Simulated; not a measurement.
# Fe2Ti2O6, PBE +U: a self-consistent calculation at fixed positions

Program: an electronic-structure code (development build), plane waves with its own PAW datasets. The cell matches entry 9000908 of the Crystallography Open Database, at 1.028 times its volume per atom.

## Input

Lengths are in Å, energies in eV and positions fractional. Keys for the starting density, mixing and convergence are left out.

```yaml
crystal:
  lattice:
    - [2.58255895, 1.49104406, 4.7621273]
    - [-2.58255895, 1.49104406, 4.7621273]
    - [0.0, -2.98207803, 4.7621273]
  atoms:
    - { symbol: Fe, position: [0.3565, 0.3565, 0.3565] }
    - { symbol: Fe, position: [0.6435, 0.6435, 0.6435] }
    - { symbol: Ti, position: [0.14696, 0.14696, 0.14696] }
    - { symbol: Ti, position: [0.85304, 0.85304, 0.85304] }
    - { symbol: O, position: [0.56343, 0.95053, 0.22041] }
    - { symbol: O, position: [0.22041, 0.56343, 0.95053] }
    - { symbol: O, position: [0.95053, 0.22041, 0.56343] }
    - { symbol: O, position: [0.43657, 0.04947, 0.77959] }
    - { symbol: O, position: [0.77959, 0.43657, 0.04947] }
    - { symbol: O, position: [0.04947, 0.77959, 0.43657] }
kpoints:
  mp_grid: { grid: [4, 4, 4], shift: [0.5, 0.5, 0.5] }
magnetization:
  spin_polarized: true
scf:
  occupations: { method: fermi_dirac }
hamiltonian:
  pseudopotentials: { kind: paw }
  xc: pbe
  hubbard:
    projectors: all-electron-ortho-atomic
    sites:
      - { species: Fe, l: d, u: 3.05, j: 0.58 }
      - { species: Ti, l: d, u: 3.39, j: 0.65 }
total_charge: -1
basis:
  ecutwfc: 420
```

## Result

- Free energy: -17353.7697 eV per cell, -1735.3770 eV per atom (its zero depends on the PAW datasets)
- Energy extrapolated to zero smearing: -17353.7324 eV per cell
- Valence electrons: 93
- k-points at the start of the run: 32 (the crystal's symmetry wasn't imposed)
- Spin: collinear
- Total spin moment of the cell: about 7.0 μB

Electrons near each atom are the smooth valence density's integral over a sphere (radii in Å: Fe 1.40, Ti 1.40, O 0.95). The spheres may overlap, only waves up to 11 Å⁻¹ are summed, and the values aren't ionic charges. The spin moments are the program's own, from other spheres that don't overlap.

| Atom | Electrons | Spin moment, μB |
|---|---|---|
| Fe 1 | 15.43 | 3.20 |
| Fe 2 | 15.43 | 3.20 |
| Ti 3 | 11.91 | -0.13 |
| Ti 4 | 11.91 | -0.13 |
| O 5 | 5.77 | 0.05 |
| O 6 | 5.77 | 0.06 |
| O 7 | 5.77 | 0.05 |
| O 8 | 5.77 | 0.05 |
| O 9 | 5.77 | 0.06 |
| O 10 | 5.77 | 0.05 |

Long-wave Fourier components of the smooth valence density, as its integral over the cell times exp(-iG·r), in electrons:

| h k l | d, Å | Re | Im |
|---|---|---|---|
| 1 1 1 | 4.762 | 4.04 | 0.00 |
| 0 1 0 | 4.269 | -3.35 | 0.00 |
| 1 0 0 | 4.269 | -3.34 | 0.00 |
| 0 0 1 | 4.269 | -3.37 | 0.00 |
| 1 1 0 | 3.791 | -13.5 | 0.00 |
| 0 1 1 | 3.791 | -13.5 | 0.00 |
| 1 0 1 | 3.791 | -13.5 | 0.00 |
| 1 2 1 | 2.791 | -28.7 | 0.00 |
| 2 1 1 | 2.791 | -28.7 | 0.00 |
| 1 1 2 | 2.791 | -28.8 | 0.00 |
| 1 -1 0 | 2.583 | 21.8 | 0.00 |
| 0 1 -1 | 2.583 | 21.9 | 0.00 |
| 1 0 -1 | 2.583 | 21.9 | 0.00 |
| 2 2 1 | 2.408 | 1.72 | 0.00 |

This state isn't known to be the ground state.
